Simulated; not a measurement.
# CaTiO3, r2SCANh: a self-consistent calculation at fixed positions

Program: an electronic-structure code (development build), plane waves with its own PAW datasets. The cell is strained, with displaced atoms. It was generated, and needn't be a real material.

## Input

Lengths are in Å, energies in eV and positions fractional. Keys for the starting density, mixing and convergence are left out.

```yaml
crystal:
  lattice:
    - [3.925365, 0.002814, -1.9e-05]
    - [0.002814, 3.917559, -0.033276]
    - [-1.9e-05, -0.033276, 3.916309]
  atoms:
    - { symbol: Ca, position: [0.978324, 0.017984, 0.025959] }
    - { symbol: Ti, position: [0.49513, 0.510269, 0.491094], spin: 1.0 }
    - { symbol: O, position: [0.99954, 0.520096, 0.506569] }
    - { symbol: O, position: [0.480649, 0.012436, 0.512932] }
    - { symbol: O, position: [0.509147, 0.495245, 0.001858] }
kpoints:
  mp_grid: { grid: [3, 3, 3], shift: [0, 0, 0] }
magnetization:
  spin_polarized: true
scf:
  occupations: { method: gaussian, width: 0.0104 }
hamiltonian:
  pseudopotentials: { kind: paw }
  xc: r2scanh
basis:
  ecutwfc: 500
```

## Result

The hybrid ran on the mesh above. Its free energy and density were then corrected to a 5×5×5 mesh, by adding the change that an r2SCAN run showed between the two meshes.

- Free energy: -6039.6292 eV per cell, -1207.9258 eV per atom (its zero depends on the PAW datasets)
- Valence electrons: 40
- k-points at the start of the run: 14
- Spin: collinear, with every site's spin moment under 0.01 μB

Electrons near each atom are the smooth valence density's integral over a sphere (radii in Å: Ca 1.40, Ti 1.40, O 0.95). The spheres may overlap, only waves up to 11 Å⁻¹ are summed, and the values aren't ionic charges.

| Atom | Electrons |
|---|---|
| Ca 1 | 8.28 |
| Ti 2 | 11.90 |
| O 3 | 5.76 |
| O 4 | 5.76 |
| O 5 | 5.77 |

Long-wave Fourier components of the smooth valence density, as the integral over the cell of the density times exp(-iG·r), in electrons:

| h k l | d, Å | Re | Im |
|---|---|---|---|
| 1 0 0 | 3.925 | -6.94 | 0.34 |
| 0 1 0 | 3.917 | -6.93 | -0.13 |
| 0 0 1 | 3.916 | -6.99 | -1.01 |
| 0 1 -1 | 2.793 | 7.51 | -1.12 |
| 1 1 0 | 2.775 | 7.56 | 0.12 |
| 1 0 1 | 2.772 | 7.50 | 1.09 |
| 1 0 -1 | 2.772 | 7.20 | 2.25 |
| 1 -1 0 | 2.771 | 7.43 | 0.12 |
| 0 1 1 | 2.746 | 7.26 | -1.57 |
| 1 1 -1 | 2.277 | 9.44 | 1.38 |
| 1 -1 1 | 2.275 | 9.50 | -0.09 |
| 1 1 1 | 2.251 | 9.30 | -1.57 |
| 1 -1 -1 | 2.249 | 8.83 | 2.79 |
| 2 0 0 | 1.963 | 16.7 | 1.60 |

This state isn't known to be the ground state. A hybrid can settle in a wrong state on a partly filled d or f shell, so these values are doubtful.
